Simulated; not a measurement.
# SrSn2Ag2, a composed functional: a self-consistent calculation at fixed positions

Program: an electronic-structure code (development build), plane waves with its own PAW datasets. The cell matches entry 7209363 of the Crystallography Open Database, at 0.999 times its volume per atom.

## Input

Lengths are in Å, energies in eV and positions fractional. Keys for the starting density, mixing and convergence are left out.

```yaml
crystal:
  lattice:
    - [0.0, 4.669101, 0.0]
    - [4.669101, 0.0, 0.0]
    - [2.33455, 2.33455, -5.863871]
  atoms:
    - { symbol: Sr, position: [0.0, 0.0, 0.0] }
    - { symbol: Sn, position: [0.381, 0.381, 0.238] }
    - { symbol: Sn, position: [0.619, 0.619, 0.762] }
    - { symbol: Ag, position: [0.75, 0.25, 0.5] }
    - { symbol: Ag, position: [0.25, 0.75, 0.5] }
kpoints:
  mp_grid: { grid: [4, 4, 3], shift: [0.0, 0.0, 0.0] }
magnetization:
  spin_polarized: false
scf:
  occupations: { method: gaussian, width: 0.0499 }
  lower_state_search: "off"
hamiltonian:
  pseudopotentials: { kind: paw }
  xc: { exchange: { b88: 0.35, slater: 0.65 }, correlation: pbe }
basis:
  ecutwfc: 420
```

## Result

- Free energy: -30210.9979 eV per cell, -6042.1996 eV per atom (its zero depends on the PAW datasets)
- Energy extrapolated to zero smearing: -30210.9975 eV per cell
- Valence electrons: 76
- k-points at the start of the run: 17
- Spin: not polarised

Electrons near each atom are the smooth valence density's integral over a sphere (radii in Å: Sr 1.40, Sn 1.40, Ag 1.40). The spheres may overlap, only waves up to 11 Å⁻¹ are summed, and the values aren't ionic charges.

| Atom | Electrons |
|---|---|
| Sr 1 | 7.98 |
| Sn 2 | 12.33 |
| Sn 3 | 12.33 |
| Ag 4 | 18.07 |
| Ag 5 | 18.07 |

Long-wave Fourier components of the smooth valence density, as its integral over the cell times exp(-iG·r), in electrons:

| h k l | d, Å | Re | Im |
|---|---|---|---|
| 0 0 1 | 5.864 | -24.3 | 0.00 |
| 0 1 1 | 4.338 | -8.91 | 0.00 |
| 1 0 1 | 4.338 | -8.91 | 0.00 |
| 0 1 0 | 4.338 | -8.91 | 0.00 |
| 1 0 0 | 4.338 | -8.91 | 0.00 |
| 1 1 1 | 3.302 | -4.22 | 0.00 |
| 1 -1 0 | 3.302 | -4.24 | 0.00 |
| 0 1 2 | 2.997 | 14.7 | 0.00 |
| 0 1 -1 | 2.997 | 14.7 | 0.00 |
| 1 0 2 | 2.997 | 14.7 | 0.00 |
| 1 0 -1 | 2.997 | 14.7 | 0.00 |
| 0 0 2 | 2.932 | 13.4 | 0.00 |
| 1 1 2 | 2.877 | 29.9 | 0.00 |
| 1 1 0 | 2.877 | 29.9 | 0.00 |

This state isn't known to be the ground state.
